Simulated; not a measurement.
# Rh2Zr2Sn2, RPBE: a self-consistent calculation at fixed positions

Program: an electronic-structure code (development build), plane waves with its own PAW datasets. The cell is a known structure type with other elements put in, then strained and with its atoms displaced. It was generated, and needn't be a real material.

## Input

Lengths are in Å, energies in eV and positions fractional. Keys for the starting density, mixing and convergence are left out.

```yaml
crystal:
  lattice:
    - [4.397624, -0.011624, 0.015164]
    - [-0.011624, 4.312581, -0.001974]
    - [0.025241, -0.003286, 6.988541]
  atoms:
    - { symbol: Rh, position: [0.748436, 0.224286, 0.502925] }
    - { symbol: Rh, position: [0.306954, 0.775029, 0.504056] }
    - { symbol: Zr, position: [0.250976, 0.23933, 0.159166] }
    - { symbol: Zr, position: [0.740452, 0.764454, 0.796028] }
    - { symbol: Sn, position: [0.181726, 0.256275, 0.710172] }
    - { symbol: Sn, position: [0.795141, 0.763411, 0.300465] }
kpoints:
  mp_grid: { grid: [4, 4, 3], shift: [0.5, 0.5, 0.5] }
magnetization:
  spin_polarized: false
scf:
  occupations: { method: fermi_dirac }
  lower_state_search: "off"
hamiltonian:
  pseudopotentials: { kind: paw }
  xc: rpbe
basis:
  ecutwfc: 420
```

## Result

- Free energy: -33269.2667 eV per cell, -5544.8778 eV per atom (its zero depends on the PAW datasets)
- Energy extrapolated to zero smearing: -33269.1495 eV per cell
- Valence electrons: 86
- k-points at the start of the run: 24
- Spin: not polarised

Electrons near each atom are the smooth valence density's integral over a sphere (radii in Å: Rh 1.40, Zr 1.40, Sn 1.40). The spheres may overlap, only waves up to 11 Å⁻¹ are summed, and the values aren't ionic charges.

| Atom | Electrons |
|---|---|
| Rh 1 | 16.52 |
| Rh 2 | 16.42 |
| Zr 3 | 9.72 |
| Zr 4 | 9.85 |
| Sn 5 | 12.59 |
| Sn 6 | 12.54 |

Long-wave Fourier components of the smooth valence density, as its integral over the cell times exp(-iG·r), in electrons:

| h k l | d, Å | Re | Im |
|---|---|---|---|
| 0 0 1 | 6.988 | -29.5 | 2.13 |
| 1 0 0 | 4.397 | 1.93 | 1.40 |
| 0 1 0 | 4.312 | 6.09 | -0.03 |
| 1 0 1 | 3.734 | 6.79 | -2.58 |
| 1 0 -1 | 3.710 | -1.67 | -4.19 |
| 0 1 -1 | 3.671 | -8.94 | -1.63 |
| 0 1 1 | 3.668 | 1.60 | -3.26 |
| 0 0 2 | 3.494 | -0.17 | -2.53 |
| 1 -1 0 | 3.087 | 5.90 | 6.50 |
| 1 1 0 | 3.071 | -7.01 | -3.91 |
| 1 -1 1 | 2.830 | 14.3 | -4.36 |
| 1 -1 -1 | 2.818 | 26.3 | -3.62 |
| 1 1 1 | 2.816 | -14.1 | 2.72 |
| 1 1 -1 | 2.807 | -24.2 | 3.33 |

This state isn't known to be the ground state.
